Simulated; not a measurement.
# Cr7Zr4, a composed functional: a self-consistent calculation at fixed positions

Program: an electronic-structure code (development build), plane waves with its own PAW datasets. The cell is a crystal's, with a point defect. It was generated, and needn't be a real material.

## Input

Lengths are in Å, energies in eV and positions fractional. Keys for the starting density, mixing and convergence are left out.

```yaml
crystal:
  lattice:
    - [2.697811, 4.498851, 0.031291]
    - [-2.468276, 4.366328, 0.000842]
    - [0.049373, 0.030083, 8.057157]
  atoms:
    - { symbol: Cr, position: [0.771364, 0.853475, 0.237973] }
    - { symbol: Cr, position: [0.224516, 0.643071, 0.7374] }
    - { symbol: Cr, position: [0.13513, 0.191474, 0.765031] }
    - { symbol: Cr, position: [0.832428, 0.310088, 0.256691] }
    - { symbol: Cr, position: [0.66407, 0.146099, 0.73931] }
    - { symbol: Zr, position: [0.362218, 0.295408, 0.039671] }
    - { symbol: Zr, position: [0.669666, 0.669267, 0.560245] }
    - { symbol: Zr, position: [0.320094, 0.357148, 0.437908] }
    - { symbol: Zr, position: [0.694679, 0.622484, 0.945294] }
    - { symbol: Cr, position: [0.962055, 0.995911, 0.993103] }
    - { symbol: Cr, position: [0.99746, 0.998312, 0.489815] }
kpoints:
  mp_grid: { grid: [4, 4, 3], shift: [0.5, 0.0, 0.0] }
magnetization:
  spin_polarized: false
scf:
  occupations: { method: fermi_dirac }
  lower_state_search: "off"
hamiltonian:
  pseudopotentials: { kind: paw }
  xc: { exchange: { slater: 0.56, pbe: 0.44 }, correlation: pbe }
basis:
  ecutwfc: 420
```

## Result

- Free energy: -39724.0238 eV per cell, -3611.2749 eV per atom (its zero depends on the PAW datasets)
- Energy extrapolated to zero smearing: -39723.7791 eV per cell
- Valence electrons: 146
- k-points at the start of the run: 24
- Spin: not polarised

Electrons near each atom are the smooth valence density's integral over a sphere (radii in Å: Cr 1.40, Zr 1.40). The spheres may overlap, only waves up to 11 Å⁻¹ are summed, and the values aren't ionic charges.

| Atom | Electrons |
|---|---|
| Cr 1 | 13.54 |
| Cr 2 | 13.69 |
| Cr 3 | 13.69 |
| Cr 4 | 13.56 |
| Cr 5 | 13.73 |
| Zr 6 | 10.19 |
| Zr 7 | 10.14 |
| Zr 8 | 10.10 |
| Zr 9 | 10.23 |
| Cr 10 | 13.68 |
| Cr 11 | 13.58 |

Long-wave Fourier components of the smooth valence density, as the integral over the cell of the density times exp(-iG·r), in electrons:

| h k l | d, Å | Re | Im |
|---|---|---|---|
| 0 0 1 | 8.057 | 0.38 | 13.7 |
| 1 0 0 | 4.562 | 17.4 | 15.6 |
| 1 1 0 | 4.428 | 12.0 | 11.2 |
| 0 1 0 | 4.362 | 11.9 | -13.4 |
| 0 0 2 | 4.028 | -8.37 | 1.85 |
| 1 0 1 | 3.994 | 20.5 | 0.05 |
| 1 0 -1 | 3.946 | -21.0 | 7.21 |
| 1 1 1 | 3.892 | -3.22 | 7.23 |
| 1 1 -1 | 3.869 | -2.17 | -6.07 |
| 0 1 -1 | 3.847 | 1.25 | -2.59 |
| 0 1 1 | 3.826 | 2.27 | -2.60 |
| 1 0 2 | 3.041 | 4.05 | -1.90 |
| 1 0 -2 | 2.999 | -2.04 | -10.9 |
| 1 1 2 | 2.990 | 8.52 | -1.97 |

This state isn't known to be the ground state. Spin polarisation was switched off, and a magnetic state may lie much lower.
